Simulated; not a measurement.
# In2I2PKS2, PBE: a self-consistent calculation at fixed positions

Program: an electronic-structure code (development build), plane waves with its own PAW datasets. The cell is a stack of two films. It was generated, and needn't be a real material.

## Input

Lengths are in Å, energies in eV and positions fractional. Keys for the starting density, mixing and convergence are left out.

```yaml
crystal:
  lattice:
    - [7.865698, 0.022556, 0.034285]
    - [1.207591, -4.254339, 0.015265]
    - [0.036713, -0.019923, 8.469989]
  atoms:
    - { symbol: In, position: [0.878609, 0.931122, 0.413982] }
    - { symbol: In, position: [0.442756, 0.136378, 0.360221] }
    - { symbol: I, position: [0.147179, 0.747806, 0.148681] }
    - { symbol: I, position: [0.743092, 0.502248, 0.121352] }
    - { symbol: P, position: [0.594813, 0.91121, 0.630981] }
    - { symbol: K, position: [0.091439, 0.164448, 0.815318] }
    - { symbol: S, position: [0.784317, 0.816934, 0.864512] }
    - { symbol: S, position: [0.391417, 0.479246, 0.733512] }
kpoints:
  mp_grid: { grid: [3, 4, 2], shift: [0.5, 0.0, 0.0] }
magnetization:
  spin_polarized: false
scf:
  occupations: { method: fermi_dirac }
  lower_state_search: "off"
hamiltonian:
  pseudopotentials: { kind: paw }
  xc: pbe
basis:
  ecutwfc: 420
```

## Result

- Free energy: -30319.2426 eV per cell, -3789.9053 eV per atom (its zero depends on the PAW datasets)
- Energy extrapolated to zero smearing: -30319.1949 eV per cell
- Valence electrons: 86
- k-points at the start of the run: 14
- Spin: not polarised

Electrons near each atom are the smooth valence density's integral over a sphere (radii in Å: In 1.40, I 1.40, P 1.39, K 1.40, S 1.32). The spheres may overlap, only waves up to 11 Å⁻¹ are summed, and the values aren't ionic charges.

| Atom | Electrons |
|---|---|
| In 1 | 11.27 |
| In 2 | 11.27 |
| I 3 | 15.08 |
| I 4 | 15.02 |
| P 5 | 4.03 |
| K 6 | 7.83 |
| S 7 | 5.12 |
| S 8 | 4.99 |

Long-wave Fourier components of the smooth valence density, as its integral over the cell times exp(-iG·r), in electrons:

| h k l | d, Å | Re | Im |
|---|---|---|---|
| 0 0 1 | 8.470 | 6.40 | -18.7 |
| 1 0 0 | 7.573 | 6.29 | 6.90 |
| 1 0 1 | 5.665 | 13.2 | -2.41 |
| 1 0 -1 | 5.626 | 6.86 | 2.39 |
| 0 1 0 | 4.258 | 5.25 | 8.96 |
| 0 0 2 | 4.235 | -9.57 | -2.37 |
| 1 1 0 | 4.232 | 2.16 | 7.58 |
| 0 1 1 | 3.811 | -10.1 | 9.12 |
| 1 1 1 | 3.799 | 14.0 | -20.8 |
| 0 1 -1 | 3.797 | -26.7 | 5.85 |
| 2 0 0 | 3.786 | -7.26 | -0.59 |
| 1 1 -1 | 3.773 | 1.28 | -10.2 |
| 1 0 2 | 3.707 | 1.69 | 8.69 |
| 1 0 -2 | 3.685 | 1.32 | 12.3 |

This state isn't known to be the ground state.
